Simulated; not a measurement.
# Tl3Se4, r2SCAN: a self-consistent calculation at fixed positions

Program: an electronic-structure code (development build), plane waves with its own PAW datasets. The cell is a crystal's, with a point defect. It was generated, and needn't be a real material.

## Input

Lengths are in Å, energies in eV and positions fractional. Keys for the starting density, mixing and convergence are left out.

```yaml
crystal:
  lattice:
    - [-3.97168, 3.954885, 3.397022]
    - [3.959761, -3.952506, 3.380638]
    - [3.946319, 3.927144, -3.394295]
  atoms:
    - { symbol: Tl, position: [0.735995, 0.751519, 0.979459] }
    - { symbol: Tl, position: [0.753807, 0.252643, 0.517406] }
    - { symbol: Tl, position: [0.296185, 0.811214, 0.520726] }
    - { symbol: Se, position: [0.686578, 0.188134, 0.873292] }
    - { symbol: Se, position: [0.152628, 0.277955, 0.526147] }
    - { symbol: Se, position: [0.30788, 0.793052, 0.116674] }
    - { symbol: Se, position: [0.838149, 0.644975, 0.494924] }
kpoints:
  mp_grid: { grid: [4, 4, 3], shift: [0.0, 0.0, 0.0] }
magnetization:
  spin_polarized: false
scf:
  occupations: { method: fermi_dirac, width: 0.0198 }
  lower_state_search: "off"
hamiltonian:
  pseudopotentials: { kind: paw }
  xc: r2scan
basis:
  ecutwfc: 500
```

## Result

- Free energy: -56288.1452 eV per cell, -8041.1636 eV per atom (its zero depends on the PAW datasets)
- Energy extrapolated to zero smearing: -56288.1391 eV per cell
- Valence electrons: 103
- k-points at the start of the run: 26
- Spin: not polarised

Electrons near each atom are the smooth valence density's integral over a sphere (radii in Å: Tl 1.40, Se 1.40). The spheres may overlap, only waves up to 11 Å⁻¹ are summed, and the values aren't ionic charges.

| Atom | Electrons |
|---|---|
| Tl 1 | 11.11 |
| Tl 2 | 11.49 |
| Tl 3 | 11.41 |
| Se 4 | 15.09 |
| Se 5 | 14.92 |
| Se 6 | 14.91 |
| Se 7 | 15.07 |

Long-wave Fourier components of the smooth valence density, as its integral over the cell times exp(-iG·r), in electrons:

| h k l | d, Å | Re | Im |
|---|---|---|---|
| 1 -1 0 | 5.600 | -23.7 | -1.93 |
| 0 0 1 | 5.564 | -18.0 | 6.31 |
| 1 0 -1 | 5.154 | -4.11 | 8.14 |
| 1 0 0 | 5.141 | 1.42 | 10.7 |
| 0 1 -1 | 5.137 | -5.45 | 12.6 |
| 0 1 0 | 5.137 | 1.76 | 7.15 |
| 1 -1 -1 | 3.953 | -4.42 | 5.58 |
| 1 -1 1 | 3.941 | -6.34 | 5.08 |
| 1 1 -1 | 3.389 | 22.7 | 12.4 |
| 2 -1 -1 | 3.144 | -31.0 | 10.3 |
| 2 -1 0 | 3.138 | 31.3 | 2.62 |
| 1 -2 0 | 3.135 | -28.6 | 2.36 |
| 1 -2 1 | 3.132 | 34.1 | -18.2 |
| 1 0 -2 | 3.131 | 35.6 | 8.56 |

This state isn't known to be the ground state.
